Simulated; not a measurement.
# Cu4Si4Dy3, r2SCAN: a self-consistent calculation at fixed positions

Program: an electronic-structure code (development build), plane waves with its own PAW datasets. The cell is a crystal's, with a point defect. It was generated, and needn't be a real material.

## Input

Lengths are in Å, energies in eV and positions fractional. Keys for the starting density, mixing and convergence are left out.

```yaml
crystal:
  lattice:
    - [6.012735, 3.471251, 0.005297]
    - [-2.006272, 3.474762, 0.000141]
    - [0.004612, 0.002953, 7.161536]
  atoms:
    - { symbol: Cu, position: [0.172923, 0.499447, 0.251515] }
    - { symbol: Cu, position: [0.662561, 0.996122, 0.23835] }
    - { symbol: Cu, position: [0.335425, 0.989598, 0.746823] }
    - { symbol: Cu, position: [0.837241, 0.502817, 0.750003] }
    - { symbol: Si, position: [0.167878, 0.493355, 0.745062] }
    - { symbol: Si, position: [0.665541, 0.009127, 0.750243] }
    - { symbol: Si, position: [0.334368, 0.995484, 0.249896] }
    - { symbol: Si, position: [0.835419, 0.505195, 0.252322] }
    - { symbol: Dy, position: [0.000386, 0.990025, 0.004288] }
    - { symbol: Dy, position: [0.499078, 0.498981, 0.000676] }
    - { symbol: Dy, position: [0.99566, 0.994752, 0.496698] }
kpoints:
  mp_grid: { grid: [3, 5, 3], shift: [0.0, 0.0, 0.0] }
magnetization:
  spin_polarized: false
scf:
  occupations: { method: fermi_dirac }
  lower_state_search: standard
hamiltonian:
  pseudopotentials: { kind: paw }
  xc: r2scan
basis:
  ecutwfc: 500
```

## Result

- Free energy: -60924.6817 eV per cell, -5538.6074 eV per atom (its zero depends on the PAW datasets)
- Energy extrapolated to zero smearing: -60924.2930 eV per cell
- Valence electrons: 152
- k-points at the start of the run: 23
- Spin: not polarised

Electrons near each atom are the smooth valence density's integral over a sphere (radii in Å: Cu 1.40, Si 1.40, Dy 1.40). The spheres may overlap, only waves up to 11 Å⁻¹ are summed, and the values aren't ionic charges.

| Atom | Electrons |
|---|---|
| Cu 1 | 18.99 |
| Cu 2 | 18.93 |
| Cu 3 | 18.91 |
| Cu 4 | 18.97 |
| Si 5 | 3.62 |
| Si 6 | 3.53 |
| Si 7 | 3.59 |
| Si 8 | 3.62 |
| Dy 9 | 17.94 |
| Dy 10 | 17.94 |
| Dy 11 | 17.96 |

Long-wave Fourier components of the smooth valence density, as its integral over the cell times exp(-iG·r), in electrons:

| h k l | d, Å | Re | Im |
|---|---|---|---|
| 0 0 1 | 7.162 | 18.7 | -0.90 |
| 1 0 0 | 6.943 | 17.1 | -0.37 |
| 1 0 1 | 4.989 | -17.5 | 1.31 |
| 1 0 -1 | 4.981 | -16.5 | 0.60 |
| 0 1 0 | 4.012 | 14.8 | 2.96 |
| 0 0 2 | 3.581 | -26.7 | -2.97 |
| 0 1 1 | 3.501 | -13.4 | -0.26 |
| 0 1 -1 | 3.500 | -12.1 | 0.93 |
| 1 -1 0 | 3.474 | 6.97 | 0.00 |
| 1 1 0 | 3.474 | 7.51 | 1.70 |
| 2 0 0 | 3.471 | 8.35 | 1.72 |
| 1 0 2 | 3.184 | 15.0 | 2.47 |
| 1 0 -2 | 3.180 | 12.1 | -0.53 |
| 1 1 1 | 3.127 | 59.5 | 0.87 |

This state isn't known to be the ground state.
